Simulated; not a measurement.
# Os2O4, PBE: a self-consistent calculation at fixed positions

Program: an electronic-structure code (development build), plane waves with its own PAW datasets. The cell is a known structure type with other elements put in, at an estimated volume. It was generated, and needn't be a real material.

## Input

Lengths are in Å, energies in eV and positions fractional. Keys for the starting density, mixing and convergence are left out.

```yaml
crystal:
  lattice:
    - [4.64184318, 0.0, 0.0]
    - [0.0, 4.64184318, 0.0]
    - [0.0, 0.0, 3.0513234]
  atoms:
    - { symbol: Os, position: [0.0, 0.0, 0.0], spin: 4.0 }
    - { symbol: Os, position: [0.5, 0.5, 0.5], spin: -4.0 }
    - { symbol: O, position: [0.304, 0.304, 0.0] }
    - { symbol: O, position: [0.696, 0.696, 0.0] }
    - { symbol: O, position: [0.804, 0.196, 0.5] }
    - { symbol: O, position: [0.196, 0.804, 0.5] }
kpoints:
  mp_grid: { grid: [4, 4, 6], shift: [0.5, 0.5, 0.5] }
magnetization:
  spin_polarized: true
scf:
  occupations: { method: fermi_dirac }
hamiltonian:
  pseudopotentials: { kind: paw }
  xc: pbe
basis:
  ecutwfc: 420
```

## Result

- Free energy: -25034.1818 eV per cell, -4172.3636 eV per atom (its zero depends on the PAW datasets)
- Energy extrapolated to zero smearing: -25034.0994 eV per cell
- Valence electrons: 56
- k-points at the start of the run: 18
- Spin: collinear
- Total spin moment of the cell: about 0.0 μB

Electrons near each atom are the smooth valence density's integral over a sphere (radii in Å: Os 1.40, O 0.95). The spheres may overlap, only waves up to 11 Å⁻¹ are summed, and the values aren't ionic charges. The spin moments are the program's own, from other spheres that don't overlap.

| Atom | Electrons | Spin moment, μB |
|---|---|---|
| Os 1 | 15.40 | 0.18 |
| Os 2 | 15.40 | -0.18 |
| O 3 | 5.78 | -0.01 |
| O 4 | 5.78 | -0.01 |
| O 5 | 5.78 | 0.01 |
| O 6 | 5.78 | 0.01 |

Long-wave Fourier components of the smooth valence density, as its integral over the cell times exp(-iG·r), in electrons:

| h k l | d, Å | Re | Im |
|---|---|---|---|
| 1 1 0 | 3.282 | 21.4 | 0.00 |
| 1 -1 0 | 3.282 | 21.4 | 0.00 |
| 0 1 1 | 2.550 | 9.74 | 0.00 |
| 0 1 -1 | 2.550 | 9.74 | 0.00 |
| 1 0 1 | 2.550 | 9.74 | 0.00 |
| 1 0 -1 | 2.550 | 9.74 | 0.00 |
| 0 2 0 | 2.321 | 2.11 | 0.00 |
| 2 0 0 | 2.321 | 2.11 | 0.00 |
| 1 1 1 | 2.235 | -12.1 | 0.00 |
| 1 1 -1 | 2.235 | -12.1 | 0.00 |
| 1 -1 1 | 2.235 | 12.1 | 0.00 |
| 1 -1 -1 | 2.235 | 12.1 | 0.00 |
| 1 2 0 | 2.076 | 7.52 | 0.00 |
| 1 -2 0 | 2.076 | -7.52 | 0.00 |

This state isn't known to be the ground state.
